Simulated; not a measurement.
# Pr2Cr2O8, PBE: a self-consistent calculation at fixed positions

Program: an electronic-structure code (development build), plane waves with its own PAW datasets. The cell is strained, with displaced atoms. It was generated, and needn't be a real material.

## Input

Lengths are in Å, energies in eV and positions fractional. Keys for the starting density, mixing and convergence are left out.

```yaml
crystal:
  lattice:
    - [-3.736353, 3.749537, 3.235684]
    - [3.782292, -3.716414, 3.250326]
    - [3.734473, 3.714534, -3.197841]
  atoms:
    - { symbol: Pr, position: [0.005466, 0.002218, 0.001638] }
    - { symbol: Pr, position: [0.756619, 0.252056, 0.502422] }
    - { symbol: Cr, position: [0.494826, 0.493878, 0.001015] }
    - { symbol: Cr, position: [0.259459, 0.752694, 0.505046] }
    - { symbol: O, position: [0.510031, 0.328376, 0.172528] }
    - { symbol: O, position: [0.082788, 0.392204, 0.309064] }
    - { symbol: O, position: [0.147919, 0.325851, 0.813785] }
    - { symbol: O, position: [0.08422, 0.770253, 0.681117] }
    - { symbol: O, position: [0.251001, 0.92383, 0.323827] }
    - { symbol: O, position: [0.67263, 0.492135, 0.814233] }
    - { symbol: O, position: [0.613308, 0.919746, 0.682046] }
    - { symbol: O, position: [0.662551, 0.850367, 0.181294] }
kpoints:
  mp_grid: { grid: [4, 4, 4], shift: [0.5, 0.0, 0.0] }
magnetization:
  spin_polarized: false
scf:
  occupations: { method: fermi_dirac }
  lower_state_search: "off"
hamiltonian:
  pseudopotentials: { kind: paw }
  xc: pbe
basis:
  ecutwfc: 420
```

## Result

- Free energy: -25174.0786 eV per cell, -2097.8399 eV per atom (its zero depends on the PAW datasets)
- Energy extrapolated to zero smearing: -25173.6025 eV per cell
- Valence electrons: 102
- k-points at the start of the run: 32
- Spin: not polarised

Electrons near each atom are the smooth valence density's integral over a sphere (radii in Å: Pr 1.40, Cr 1.40, O 0.95). The spheres may overlap, only waves up to 11 Å⁻¹ are summed, and the values aren't ionic charges.

| Atom | Electrons |
|---|---|
| Pr 1 | 10.32 |
| Pr 2 | 10.31 |
| Cr 3 | 15.46 |
| Cr 4 | 15.22 |
| O 5 | 5.71 |
| O 6 | 5.62 |
| O 7 | 5.67 |
| O 8 | 5.65 |
| O 9 | 5.66 |
| O 10 | 5.63 |
| O 11 | 5.65 |
| O 12 | 5.62 |

Long-wave Fourier components of the smooth valence density, as its integral over the cell times exp(-iG·r), in electrons:

| h k l | d, Å | Re | Im |
|---|---|---|---|
| 1 -1 0 | 5.298 | 0.50 | 0.95 |
| 0 0 1 | 5.295 | 0.14 | 0.58 |
| 0 1 0 | 4.945 | -3.73 | 3.64 |
| 1 0 0 | 4.920 | -5.18 | -5.15 |
| 1 0 -1 | 4.876 | -3.88 | 3.18 |
| 0 1 -1 | 4.871 | -4.54 | -5.43 |
| 1 -1 -1 | 3.758 | 41.4 | -1.05 |
| 1 -1 1 | 3.732 | 42.2 | -0.53 |
| 1 1 -1 | 3.243 | 0.14 | 0.64 |
| 0 1 1 | 3.002 | -11.8 | -11.4 |
| 1 -2 0 | 2.991 | -11.2 | 11.4 |
| 1 0 1 | 2.989 | -10.8 | 10.9 |
| 2 -1 0 | 2.975 | -10.4 | 10.5 |
| 2 -1 -1 | 2.972 | -11.3 | -10.6 |

This state isn't known to be the ground state.
